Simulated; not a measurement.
# Gd2N2, PBE +U: a self-consistent calculation at fixed positions

Program: an electronic-structure code (development build), plane waves with its own PAW datasets. The cell is a known structure type with other elements put in, at an estimated volume. It was generated, and needn't be a real material.

## Input

Lengths are in Å, energies in eV and positions fractional. Keys for the starting density, mixing and convergence are left out.

```yaml
crystal:
  lattice:
    - [4.96722176, 2.48361088, 2.48361088]
    - [2.48361088, 4.96722176, 2.48361088]
    - [2.48361088, 2.48361088, 4.96722176]
  atoms:
    - { symbol: Gd, position: [0.0, 0.0, 0.0], spin: 7.0 }
    - { symbol: Gd, position: [0.5, 0.5, 0.5], spin: 7.0 }
    - { symbol: "N", position: [0.25, 0.25, 0.25] }
    - { symbol: "N", position: [0.75, 0.75, 0.75] }
kpoints:
  mp_grid: { grid: [6, 6, 6], shift: [0.0, 0.0, 0.0] }
magnetization:
  spin_polarized: true
scf:
  occupations: { method: fermi_dirac, width: 0.0163 }
hamiltonian:
  pseudopotentials: { kind: paw }
  xc: pbe
  hubbard:
    projectors: all-electron-ortho-atomic
    sites: [{ species: Gd, l: f, u_eff: 2.32 }]
basis:
  ecutwfc: 420
```

## Result

- Free energy: -19438.4406 eV per cell, -4859.6101 eV per atom (its zero depends on the PAW datasets)
- Energy extrapolated to zero smearing: -19438.4406 eV per cell
- Valence electrons: 46
- k-points at the start of the run: 32
- Spin: collinear
- Total spin moment of the cell: about 14.0 μB

Electrons near each atom are the smooth valence density's integral over a sphere (radii in Å: Gd 1.40, N 1.02). The spheres may overlap, only waves up to 11 Å⁻¹ are summed, and the values aren't ionic charges. The spin moments are the program's own, from other spheres that don't overlap.

| Atom | Electrons | Spin moment, μB |
|---|---|---|
| Gd 1 | 15.84 | 6.90 |
| Gd 2 | 15.84 | 6.90 |
| N 3 | 4.81 | -0.12 |
| N 4 | 4.81 | -0.12 |

Long-wave Fourier components of the smooth valence density, as its integral over the cell times exp(-iG·r), in electrons:

| h k l | d, Å | Re | Im |
|---|---|---|---|
| 2 2 2 | 2.868 | 13.3 | 0.00 |
| 0 1 1 | 2.868 | 13.3 | 0.00 |
| 1 0 1 | 2.868 | 13.3 | 0.00 |
| 1 1 0 | 2.868 | 13.3 | 0.00 |
| 1 1 2 | 2.484 | 23.2 | 0.00 |
| 1 2 1 | 2.484 | 23.2 | 0.00 |
| 2 1 1 | 2.484 | 23.2 | 0.00 |
| 2 3 3 | 1.756 | 13.3 | 0.00 |
| 1 0 -1 | 1.756 | 13.3 | 0.00 |
| 1 -1 0 | 1.756 | 13.3 | 0.00 |
| 3 3 2 | 1.756 | 13.3 | 0.00 |
| 0 1 -1 | 1.756 | 13.3 | 0.00 |
| 3 2 3 | 1.756 | 13.3 | 0.00 |
| 0 0 2 | 1.498 | 5.25 | 0.00 |

This state isn't known to be the ground state.
